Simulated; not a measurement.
# KF6Au, PBE: a self-consistent calculation at fixed positions

Program: an electronic-structure code (development build), plane waves with its own PAW datasets. The cell is a crystal's, with a point defect. It was generated, and needn't be a real material.

## Input

Lengths are in Å, energies in eV and positions fractional. Keys for the starting density, mixing and convergence are left out.

```yaml
crystal:
  lattice:
    - [3.803345, 2.177169, 2.454255]
    - [-3.758528, 2.142077, 2.416508]
    - [-0.007981, -4.157305, 2.291666]
  atoms:
    - { symbol: K, position: [0.494899, 0.481284, 0.509447] }
    - { symbol: F, position: [0.98663, 0.986643, 0.982606] }
    - { symbol: F, position: [0.27326, 0.289715, 0.963417] }
    - { symbol: F, position: [0.940344, 0.268493, 0.277346] }
    - { symbol: F, position: [0.274165, 0.929107, 0.279428] }
    - { symbol: F, position: [0.039754, 0.732136, 0.720855] }
    - { symbol: F, position: [0.695676, 0.712711, 0.048543] }
    - { symbol: Au, position: [0.71821, 0.03142, 0.696816] }
kpoints:
  mp_grid: { grid: [4, 4, 4], shift: [0.5, 0.0, 0.0] }
magnetization:
  spin_polarized: false
scf:
  occupations: { method: fermi_dirac, width: 0.0274 }
  lower_state_search: "off"
hamiltonian:
  pseudopotentials: { kind: paw }
  xc: pbe
basis:
  ecutwfc: 420
```

## Result

- Free energy: -19521.7013 eV per cell, -2440.2127 eV per atom (its zero depends on the PAW datasets)
- Energy extrapolated to zero smearing: -19521.6917 eV per cell
- Valence electrons: 70
- k-points at the start of the run: 32
- Spin: not polarised

Electrons near each atom are the smooth valence density's integral over a sphere (radii in Å: K 1.40, F 0.96, Au 1.40). The spheres may overlap, only waves up to 11 Å⁻¹ are summed, and the values aren't ionic charges.

| Atom | Electrons |
|---|---|
| K 1 | 7.91 |
| F 2 | 6.59 |
| F 3 | 6.49 |
| F 4 | 6.48 |
| F 5 | 6.50 |
| F 6 | 6.51 |
| F 7 | 6.52 |
| Au 8 | 17.74 |

Long-wave Fourier components of the smooth valence density, as the integral over the cell of the density times exp(-iG·r), in electrons:

| h k l | d, Å | Re | Im |
|---|---|---|---|
| 1 0 0 | 4.895 | 4.25 | 9.43 |
| 0 1 0 | 4.831 | 15.5 | -0.50 |
| 0 0 1 | 4.631 | 3.25 | 8.49 |
| 1 -1 0 | 3.781 | 10.0 | 8.05 |
| 1 0 -1 | 3.691 | 19.5 | -2.27 |
| 0 1 -1 | 3.663 | 7.06 | -6.11 |
| 1 1 0 | 3.175 | 4.37 | 7.68 |
| 1 0 1 | 3.111 | -3.52 | -3.28 |
| 0 1 1 | 3.095 | -0.14 | 7.72 |
| 1 1 -1 | 2.937 | 17.8 | -2.36 |
| 1 -1 -1 | 2.929 | 17.7 | -0.95 |
| 1 -1 1 | 2.928 | 8.34 | -1.04 |
| 2 0 0 | 2.447 | -5.50 | -1.92 |
| 0 2 0 | 2.416 | 2.40 | 1.90 |

This state isn't known to be the ground state.
